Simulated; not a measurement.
# SmI, r2SCANh: a self-consistent calculation at fixed positions

Program: an electronic-structure code (development build), plane waves with its own PAW datasets. The cell is a known structure type with other elements put in, at an estimated volume. It was generated, and needn't be a real material.

## Input

Lengths are in Å, energies in eV and positions fractional. Keys for the starting density, mixing and convergence are left out.

```yaml
crystal:
  lattice:
    - [0.0, 3.34050118, 3.34050118]
    - [3.34050118, 0.0, 3.34050118]
    - [3.34050118, 3.34050118, 0.0]
  atoms:
    - { symbol: Sm, position: [0.0, 0.0, 0.0] }
    - { symbol: I, position: [0.5, 0.5, 0.5] }
kpoints:
  mp_grid: { grid: [3, 3, 3], shift: [0, 0, 0] }
magnetization:
  spin_polarized: false
scf:
  occupations: { method: fermi_dirac }
hamiltonian:
  pseudopotentials: { kind: paw }
  xc: r2scanh
basis:
  ecutwfc: 500
```

## Result

The hybrid ran on the mesh above. Its free energy and density were then corrected to a 5×5×5 mesh, by adding the change that an r2SCAN run showed between the two meshes.

- Free energy: -15782.1300 eV per cell, -7891.0650 eV per atom (its zero depends on the PAW datasets)
- Valence electrons: 33
- Spin: not polarised

Electrons near each atom are the smooth valence density's integral over a sphere (radii in Å: Sm 1.40, I 1.40). The spheres may overlap, only waves up to 11 Å⁻¹ are summed, and the values aren't ionic charges.

| Atom | Electrons |
|---|---|
| Sm 1 | 13.77 |
| I 2 | 15.14 |

Long-wave Fourier components of the smooth valence density, as its integral over the cell times exp(-iG·r), in electrons:

| h k l | d, Å | Re | Im |
|---|---|---|---|
| 0 0 1 | 3.857 | -1.44 | 0.00 |
| 0 1 0 | 3.857 | -1.44 | 0.00 |
| 1 0 0 | 3.857 | -1.44 | 0.00 |
| 1 1 1 | 3.857 | -1.44 | 0.00 |
| 0 1 1 | 3.341 | 20.6 | 0.00 |
| 1 0 1 | 3.341 | 20.6 | 0.00 |
| 1 1 0 | 3.341 | 20.6 | 0.00 |
| 0 1 -1 | 2.362 | 14.7 | 0.00 |
| 1 0 -1 | 2.362 | 14.7 | 0.00 |
| 1 1 2 | 2.362 | 14.7 | 0.00 |
| 1 2 1 | 2.362 | 14.7 | 0.00 |
| 1 -1 0 | 2.362 | 14.7 | 0.00 |
| 2 1 1 | 2.362 | 14.7 | 0.00 |
| 0 1 2 | 2.014 | -1.15 | 0.00 |

A later search on this cell and these settings reached a state 10 meV per atom lower, so the state above isn't the ground state.
